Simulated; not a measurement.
# N4Au2As2Na4, PBE: a self-consistent calculation at fixed positions

Program: an electronic-structure code (development build), plane waves with its own PAW datasets. The cell is a known structure type with other elements put in, then strained and with its atoms displaced. It was generated, and needn't be a real material.

## Input

Lengths are in Å, energies in eV and positions fractional. Keys for the starting density, mixing and convergence are left out.

```yaml
crystal:
  lattice:
    - [9.277625, 0.083297, 0.064581]
    - [0.046905, 5.365852, 0.022551]
    - [0.026583, 0.016484, 3.663387]
  atoms:
    - { symbol: "N", position: [0.651283, 0.265808, 0.478334] }
    - { symbol: "N", position: [0.345166, 0.728259, 0.54332] }
    - { symbol: "N", position: [0.155853, 0.228623, 0.013774] }
    - { symbol: "N", position: [0.840825, 0.770859, 0.978605] }
    - { symbol: Au, position: [0.506591, 0.505344, 0.515471] }
    - { symbol: Au, position: [0.005751, 0.997345, 0.022215] }
    - { symbol: As, position: [0.506563, 0.005545, 0.000457] }
    - { symbol: As, position: [0.998151, 0.505677, 0.47832] }
    - { symbol: Na, position: [0.728062, 0.441368, 0.982227] }
    - { symbol: Na, position: [0.273003, 0.590967, 0.972235] }
    - { symbol: Na, position: [0.228717, 0.06673, 0.519469] }
    - { symbol: Na, position: [0.775911, 0.921535, 0.477803] }
kpoints:
  mp_grid: { grid: [2, 4, 5], shift: [0.0, 0.0, 0.5] }
magnetization:
  spin_polarized: false
scf:
  occupations: { method: fermi_dirac }
  lower_state_search: "off"
hamiltonian:
  pseudopotentials: { kind: paw }
  xc: pbe
basis:
  ecutwfc: 420
```

## Result

- Free energy: -43482.0390 eV per cell, -3623.5032 eV per atom (its zero depends on the PAW datasets)
- Energy extrapolated to zero smearing: -43481.9051 eV per cell
- Valence electrons: 124
- k-points at the start of the run: 22
- Spin: not polarised

Electrons near each atom are the smooth valence density's integral over a sphere (radii in Å: N 1.02, Au 1.40, As 1.40, Na 1.40). The spheres may overlap, only waves up to 11 Å⁻¹ are summed, and the values aren't ionic charges.

| Atom | Electrons |
|---|---|
| N 1 | 4.81 |
| N 2 | 4.80 |
| N 3 | 4.76 |
| N 4 | 4.71 |
| Au 5 | 18.47 |
| Au 6 | 18.31 |
| As 7 | 13.51 |
| As 8 | 13.52 |
| Na 9 | 8.84 |
| Na 10 | 9.00 |
| Na 11 | 8.87 |
| Na 12 | 8.90 |

Long-wave Fourier components of the smooth valence density, as its integral over the cell times exp(-iG·r), in electrons:

| h k l | d, Å | Re | Im |
|---|---|---|---|
| 1 0 0 | 9.276 | -0.08 | 0.81 |
| 0 1 0 | 5.365 | 0.33 | 2.82 |
| 1 1 0 | 4.680 | 11.1 | -1.10 |
| 2 0 0 | 4.638 | 18.9 | -2.69 |
| 1 -1 0 | 4.609 | 10.9 | -2.23 |
| 0 0 1 | 3.663 | 0.14 | 0.52 |
| 2 1 0 | 3.540 | -17.8 | -2.01 |
| 2 -1 0 | 3.478 | 17.3 | 0.48 |
| 1 0 1 | 3.424 | 11.1 | -5.55 |
| 1 0 -1 | 3.391 | 5.55 | 4.42 |
| 3 0 0 | 3.092 | -0.28 | 1.99 |
| 0 1 1 | 3.037 | 19.5 | -3.34 |
| 0 1 -1 | 3.013 | 22.7 | 3.16 |
| 1 1 1 | 2.905 | 2.20 | 2.45 |

This state isn't known to be the ground state.
